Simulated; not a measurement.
# DyP, LC-ωPBE: a self-consistent calculation at fixed positions

Program: an electronic-structure code (development build), plane waves with its own PAW datasets. The cell is a known structure type with other elements put in, at an estimated volume. It was generated, and needn't be a real material.

## Input

Lengths are in Å, energies in eV and positions fractional. Keys for the starting density, mixing and convergence are left out.

```yaml
crystal:
  lattice:
    - [0.0, 2.8644, 2.8644]
    - [2.8644, 0.0, 2.8644]
    - [2.8644, 2.8644, 0.0]
  atoms:
    - { symbol: Dy, position: [0.5, 0.5, 0.5], spin: 5.0 }
    - { symbol: P, position: [0.0, 0.0, 0.0] }
kpoints:
  mp_grid: { grid: [5, 5, 5], shift: [0, 0, 0] }
magnetization:
  spin_polarized: true
scf:
  occupations: { method: fermi_dirac, width: 0.0225 }
hamiltonian:
  pseudopotentials: { kind: paw }
  xc: lc_wpbe
basis:
  ecutwfc: 420
```

## Result

- Free energy: -11358.8304 eV per cell, -5679.4152 eV per atom (its zero depends on the PAW datasets)
- Energy extrapolated to zero smearing: -11358.8304 eV per cell
- Valence electrons: 25
- k-points at the start of the run: 10
- Spin: collinear
- Total spin moment of the cell: about 5.0 μB

Electrons near each atom are the smooth valence density's integral over a sphere (radii in Å: Dy 1.40, P 1.39). The spheres may overlap, only waves up to 11 Å⁻¹ are summed, and the values aren't ionic charges. The spin moments are the program's own, from other spheres that don't overlap.

| Atom | Electrons | Spin moment, μB |
|---|---|---|
| Dy 1 | 17.56 | 4.99 |
| P 2 | 4.69 | -0.03 |

Long-wave Fourier components of the smooth valence density, as its integral over the cell times exp(-iG·r), in electrons:

| h k l | d, Å | Re | Im |
|---|---|---|---|
| 0 0 1 | 3.308 | -11.0 | 0.00 |
| 0 1 0 | 3.308 | -11.0 | 0.00 |
| 1 0 0 | 3.308 | -11.0 | 0.00 |
| 1 1 1 | 3.308 | -11.0 | 0.00 |
| 0 1 1 | 2.864 | 13.7 | 0.00 |
| 1 0 1 | 2.864 | 13.7 | 0.00 |
| 1 1 0 | 2.864 | 13.7 | 0.00 |
| 0 1 -1 | 2.025 | 8.95 | 0.00 |
| 1 0 -1 | 2.025 | 8.95 | 0.00 |
| 1 1 2 | 2.025 | 8.97 | 0.00 |
| 1 2 1 | 2.025 | 8.97 | 0.00 |
| 1 -1 0 | 2.025 | 8.95 | 0.00 |
| 2 1 1 | 2.025 | 8.97 | 0.00 |
| 0 1 2 | 1.727 | -7.07 | 0.00 |

This state isn't known to be the ground state. A hybrid can settle in a wrong state on a partly filled d or f shell, so these values are doubtful.
